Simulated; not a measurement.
# Ho4F12, a composed functional: a self-consistent calculation at fixed positions

Program: an electronic-structure code (development build), plane waves with its own PAW datasets. The cell matches entry 1530593 of the Crystallography Open Database, at 1.039 times its volume per atom.

## Input

Lengths are in Å, energies in eV and positions fractional. Keys for the starting density, mixing and convergence are left out.

```yaml
crystal:
  lattice:
    - [6.48711367, 0.0, 0.0]
    - [0.0, 6.9642265, 0.0]
    - [0.0, 0.0, 4.43583241]
  atoms:
    - { symbol: Ho, position: [0.367, 0.25, 0.059] }
    - { symbol: Ho, position: [0.133, 0.75, 0.559] }
    - { symbol: Ho, position: [0.867, 0.25, 0.441] }
    - { symbol: Ho, position: [0.633, 0.75, 0.941] }
    - { symbol: F, position: [0.525, 0.25, 0.584] }
    - { symbol: F, position: [0.975, 0.75, 0.084] }
    - { symbol: F, position: [0.025, 0.25, 0.916] }
    - { symbol: F, position: [0.475, 0.75, 0.416] }
    - { symbol: F, position: [0.166, 0.066, 0.377] }
    - { symbol: F, position: [0.334, 0.934, 0.877] }
    - { symbol: F, position: [0.666, 0.434, 0.123] }
    - { symbol: F, position: [0.834, 0.566, 0.623] }
    - { symbol: F, position: [0.834, 0.934, 0.623] }
    - { symbol: F, position: [0.666, 0.066, 0.123] }
    - { symbol: F, position: [0.334, 0.566, 0.877] }
    - { symbol: F, position: [0.166, 0.434, 0.377] }
kpoints:
  mp_grid: { grid: [3, 3, 4], shift: [0.5, 0.5, 0.0] }
magnetization:
  spin_polarized: false
scf:
  occupations: { method: gaussian, width: 0.2192 }
  lower_state_search: "off"
hamiltonian:
  pseudopotentials: { kind: paw }
  xc: { exchange: { slater: 0.89, rpw86: 0.11 }, correlation: pbesol }
basis:
  ecutwfc: 420
```

## Result

- Free energy: -53790.4597 eV per cell, -3361.9037 eV per atom (its zero depends on the PAW datasets)
- Energy extrapolated to zero smearing: -53789.0915 eV per cell
- Valence electrons: 168
- k-points at the start of the run: 12
- Spin: not polarised

Electrons near each atom are the smooth valence density's integral over a sphere (radii in Å: Ho 1.40, F 0.96). The spheres may overlap, only waves up to 11 Å⁻¹ are summed, and the values aren't ionic charges.

| Atom | Electrons |
|---|---|
| Ho 1 | 18.78 |
| Ho 2 | 18.78 |
| Ho 3 | 18.78 |
| Ho 4 | 18.78 |
| F 5 | 6.66 |
| F 6 | 6.66 |
| F 7 | 6.66 |
| F 8 | 6.66 |
| F 9 | 6.68 |
| F 10 | 6.68 |
| F 11 | 6.68 |
| F 12 | 6.68 |
| F 13 | 6.68 |
| F 14 | 6.68 |
| F 15 | 6.68 |
| F 16 | 6.68 |

Long-wave Fourier components of the smooth valence density, as its integral over the cell times exp(-iG·r), in electrons:

| h k l | d, Å | Re | Im |
|---|---|---|---|
| 0 1 1 | 3.741 | -23.5 | 0.00 |
| 0 1 -1 | 3.741 | 23.5 | 0.00 |
| 1 0 1 | 3.662 | -34.5 | 0.00 |
| 1 0 -1 | 3.662 | -34.5 | 0.00 |
| 0 2 0 | 3.482 | -50.4 | 0.00 |
| 2 0 0 | 3.244 | -6.33 | 0.00 |
| 1 1 1 | 3.241 | -30.7 | 0.00 |
| 1 1 -1 | 3.241 | -30.7 | 0.00 |
| 1 -1 1 | 3.241 | 30.7 | 0.00 |
| 1 -1 -1 | 3.241 | 30.7 | 0.00 |
| 2 1 0 | 2.940 | 30.8 | 0.00 |
| 2 -1 0 | 2.940 | -30.8 | 0.00 |
| 2 0 1 | 2.618 | -3.84 | 0.00 |
| 2 0 -1 | 2.618 | 3.84 | 0.00 |

This state isn't known to be the ground state.
